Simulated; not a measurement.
# Tl2Mg2O6, PBEsol: a self-consistent calculation at fixed positions

Program: an electronic-structure code (development build), plane waves with its own PAW datasets. The cell is a known structure type with other elements put in, at an estimated volume. It was generated, and needn't be a real material.

## Input

Lengths are in Å, energies in eV and positions fractional. Keys for the starting density, mixing and convergence are left out.

```yaml
crystal:
  lattice:
    - [5.787705, 0.0, 0.0]
    - [2.893852, -5.479231, 0.0]
    - [0.0, 0.0, -5.730823]
  atoms:
    - { symbol: Tl, position: [0.3263, 0.3474, 0.0] }
    - { symbol: Tl, position: [0.6737, 0.6526, 0.0] }
    - { symbol: Mg, position: [0.1887, 0.6226, 0.5] }
    - { symbol: Mg, position: [0.8113, 0.3774, 0.5] }
    - { symbol: O, position: [0.5, 0.5, 0.752] }
    - { symbol: O, position: [0.0, 0.5, 0.248] }
    - { symbol: O, position: [0.5, 0.5, 0.248] }
    - { symbol: O, position: [0.0, 0.5, 0.752] }
    - { symbol: O, position: [0.0, 0.0, 0.5] }
    - { symbol: O, position: [0.5, 0.0, 0.0] }
kpoints:
  mp_grid: { grid: [4, 4, 3], shift: [0.0, 0.5, 0.5] }
magnetization:
  spin_polarized: false
scf:
  occupations: { method: cold, width: 0.0115 }
  lower_state_search: "off"
hamiltonian:
  pseudopotentials: { kind: paw }
  xc: pbesol
basis:
  ecutwfc: 420
```

## Result

- Free energy: -29774.1686 eV per cell, -2977.4169 eV per atom (its zero depends on the PAW datasets)
- Energy extrapolated to zero smearing: -29774.1678 eV per cell
- Valence electrons: 82
- k-points at the start of the run: 12
- Spin: not polarised

Electrons near each atom are the smooth valence density's integral over a sphere (radii in Å: Tl 1.40, Mg 1.40, O 0.95). The spheres may overlap, only waves up to 11 Å⁻¹ are summed, and the values aren't ionic charges.

| Atom | Electrons |
|---|---|
| Tl 1 | 11.65 |
| Tl 2 | 11.65 |
| Mg 3 | 9.28 |
| Mg 4 | 9.28 |
| O 5 | 5.60 |
| O 6 | 5.60 |
| O 7 | 5.60 |
| O 8 | 5.60 |
| O 9 | 5.39 |
| O 10 | 5.73 |

Long-wave Fourier components of the smooth valence density, as its integral over the cell times exp(-iG·r), in electrons:

| h k l | d, Å | Re | Im |
|---|---|---|---|
| 0 0 1 | 5.731 | 3.90 | 0.00 |
| 0 1 0 | 5.479 | -35.3 | 0.00 |
| 1 1 0 | 5.118 | -2.82 | 0.00 |
| 1 0 0 | 5.118 | -2.82 | 0.00 |
| 0 1 1 | 3.960 | 1.08 | 0.00 |
| 0 1 -1 | 3.960 | 1.08 | 0.00 |
| 1 0 1 | 3.817 | -23.8 | 0.00 |
| 1 0 -1 | 3.817 | -23.8 | 0.00 |
| 1 1 1 | 3.817 | -23.8 | 0.00 |
| 1 1 -1 | 3.817 | -23.8 | 0.00 |
| 1 2 0 | 3.089 | 0.67 | 0.00 |
| 1 -1 0 | 3.089 | 0.67 | 0.00 |
| 2 1 0 | 2.894 | 18.1 | 0.00 |
| 0 0 2 | 2.865 | 18.1 | 0.00 |

This state isn't known to be the ground state.
